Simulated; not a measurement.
# Sc10Hg6, r2SCAN: a self-consistent calculation at fixed positions

Program: an electronic-structure code (development build), plane waves with its own PAW datasets. The cell is a known structure type with other elements put in, at an estimated volume. It was generated, and needn't be a real material.

## Input

Lengths are in Å, energies in eV and positions fractional. Keys for the starting density, mixing and convergence are left out.

```yaml
crystal:
  lattice:
    - [4.250225, 7.361605, 0.0]
    - [-4.250225, 7.361605, 0.0]
    - [0.0, 0.0, 5.832411]
  atoms:
    - { symbol: Sc, position: [0.25, 0.75, 0.25] }
    - { symbol: Sc, position: [0.25, 0.0, 0.75] }
    - { symbol: Sc, position: [0.0, 0.25, 0.25] }
    - { symbol: Sc, position: [0.75, 0.25, 0.75] }
    - { symbol: Sc, position: [0.75, 0.0, 0.25] }
    - { symbol: Sc, position: [0.0, 0.75, 0.75] }
    - { symbol: Sc, position: [0.3333, 0.3334, 0.0] }
    - { symbol: Sc, position: [0.6666, 0.6667, 0.5] }
    - { symbol: Sc, position: [0.6667, 0.6666, 0.0] }
    - { symbol: Sc, position: [0.3334, 0.3333, 0.5] }
    - { symbol: Hg, position: [0.61, 0.39, 0.25] }
    - { symbol: Hg, position: [0.61, 0.0, 0.75] }
    - { symbol: Hg, position: [0.0, 0.61, 0.25] }
    - { symbol: Hg, position: [0.39, 0.61, 0.75] }
    - { symbol: Hg, position: [0.39, 0.0, 0.25] }
    - { symbol: Hg, position: [0.0, 0.39, 0.75] }
kpoints:
  mp_grid: { grid: [3, 3, 3], shift: [0.0, 0.0, 0.5] }
magnetization:
  spin_polarized: false
scf:
  occupations: { method: fermi_dirac }
  lower_state_search: "off"
hamiltonian:
  pseudopotentials: { kind: paw }
  xc: r2scan
basis:
  ecutwfc: 500
```

## Result

- Free energy: -104379.3400 eV per cell, -6523.7088 eV per atom (its zero depends on the PAW datasets)
- Energy extrapolated to zero smearing: -104379.0266 eV per cell
- Valence electrons: 230
- k-points at the start of the run: 10
- Spin: not polarised

Electrons near each atom are the smooth valence density's integral over a sphere (radii in Å: Sc 1.40, Hg 1.40). The spheres may overlap, only waves up to 11 Å⁻¹ are summed, and the values aren't ionic charges.

| Atom | Electrons |
|---|---|
| Sc 1 | 9.32 |
| Sc 2 | 9.32 |
| Sc 3 | 9.32 |
| Sc 4 | 9.32 |
| Sc 5 | 9.32 |
| Sc 6 | 9.32 |
| Sc 7 | 9.50 |
| Sc 8 | 9.50 |
| Sc 9 | 9.50 |
| Sc 10 | 9.50 |
| Hg 11 | 18.82 |
| Hg 12 | 18.82 |
| Hg 13 | 18.82 |
| Hg 14 | 18.82 |
| Hg 15 | 18.82 |
| Hg 16 | 18.82 |

Long-wave Fourier components of the smooth valence density, as its integral over the cell times exp(-iG·r), in electrons:

| h k l | d, Å | Re | Im |
|---|---|---|---|
| 0 1 0 | 7.362 | -19.9 | 0.00 |
| 1 0 0 | 7.362 | -19.9 | 0.00 |
| 1 1 0 | 7.362 | -19.9 | 0.00 |
| 1 -1 0 | 4.250 | -26.1 | 0.00 |
| 2 1 0 | 4.250 | -26.1 | 0.00 |
| 1 2 0 | 4.250 | -26.1 | 0.00 |
| 0 2 0 | 3.681 | 10.6 | 0.00 |
| 2 0 0 | 3.681 | 10.6 | 0.00 |
| 2 2 0 | 3.681 | 10.6 | 0.00 |
| 1 -1 1 | 3.435 | -34.9 | 0.00 |
| 1 -1 -1 | 3.435 | 34.9 | 0.00 |
| 2 1 1 | 3.435 | 34.9 | 0.00 |
| 2 1 -1 | 3.435 | -34.9 | 0.00 |
| 1 2 1 | 3.435 | -34.9 | 0.00 |

This state isn't known to be the ground state.
